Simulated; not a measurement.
# Cd2In3S8, r2SCAN: a self-consistent calculation at fixed positions

Program: an electronic-structure code (development build), plane waves with its own PAW datasets. The cell is a crystal's, with a point defect. It was generated, and needn't be a real material.

## Input

Lengths are in Å, energies in eV and positions fractional. Keys for the starting density, mixing and convergence are left out.

```yaml
crystal:
  lattice:
    - [-0.001364, 5.226571, 5.225023]
    - [5.281018, 0.005718, 5.217941]
    - [5.357659, 5.296131, -0.070923]
  atoms:
    - { symbol: Cd, position: [0.991378, 0.014396, 0.008979] }
    - { symbol: Cd, position: [0.235024, 0.255102, 0.245217] }
    - { symbol: In, position: [0.133992, 0.630584, 0.632538] }
    - { symbol: In, position: [0.617481, 0.628528, 0.148952] }
    - { symbol: In, position: [0.629668, 0.120776, 0.627783] }
    - { symbol: S, position: [0.385666, 0.374248, 0.393251] }
    - { symbol: S, position: [0.403428, 0.873798, 0.857581] }
    - { symbol: S, position: [0.391266, 0.388441, 0.834123] }
    - { symbol: S, position: [0.860623, 0.400778, 0.865871] }
    - { symbol: S, position: [0.854999, 0.379709, 0.37889] }
    - { symbol: S, position: [0.849274, 0.876526, 0.852734] }
    - { symbol: S, position: [0.361333, 0.853725, 0.393133] }
    - { symbol: S, position: [0.85728, 0.84987, 0.400802] }
kpoints:
  mp_grid: { grid: [3, 3, 3], shift: [0.0, 0.5, 0.5] }
magnetization:
  spin_polarized: false
scf:
  occupations: { method: cold, width: 0.0637 }
  lower_state_search: "off"
hamiltonian:
  pseudopotentials: { kind: paw }
  xc: r2scan
basis:
  ecutwfc: 500
```

## Result

- Free energy: -40622.2535 eV per cell, -3124.7887 eV per atom (its zero depends on the PAW datasets)
- Energy extrapolated to zero smearing: -40622.2520 eV per cell
- Valence electrons: 127
- k-points at the start of the run: 14
- Spin: not polarised

Electrons near each atom are the smooth valence density's integral over a sphere (radii in Å: Cd 1.40, In 1.40, S 1.32). The spheres may overlap, only waves up to 11 Å⁻¹ are summed, and the values aren't ionic charges.

| Atom | Electrons |
|---|---|
| Cd 1 | 18.85 |
| Cd 2 | 18.88 |
| In 3 | 11.58 |
| In 4 | 11.48 |
| In 5 | 11.64 |
| S 6 | 5.41 |
| S 7 | 5.25 |
| S 8 | 5.33 |
| S 9 | 5.25 |
| S 10 | 5.41 |
| S 11 | 5.51 |
| S 12 | 5.41 |
| S 13 | 5.22 |

Long-wave Fourier components of the smooth valence density, as its integral over the cell times exp(-iG·r), in electrons:

| h k l | d, Å | Re | Im |
|---|---|---|---|
| 0 0 1 | 6.178 | 6.26 | -8.28 |
| 1 0 0 | 6.071 | 8.43 | -6.96 |
| 1 1 1 | 6.069 | -11.5 | -7.37 |
| 0 1 0 | 6.061 | 8.03 | -9.04 |
| 0 1 1 | 5.319 | 0.67 | 7.79 |
| 1 0 1 | 5.258 | 1.35 | 7.87 |
| 1 1 0 | 5.256 | 0.84 | 8.52 |
| 1 0 -1 | 3.766 | 22.2 | 2.77 |
| 1 1 2 | 3.766 | 39.7 | -0.96 |
| 0 1 -1 | 3.740 | 22.1 | -3.41 |
| 1 -1 0 | 3.713 | 21.4 | 4.91 |
| 1 2 1 | 3.712 | 38.6 | -4.53 |
| 2 1 1 | 3.695 | 39.1 | 3.84 |
| 0 1 2 | 3.230 | 20.7 | 13.8 |

This state isn't known to be the ground state.
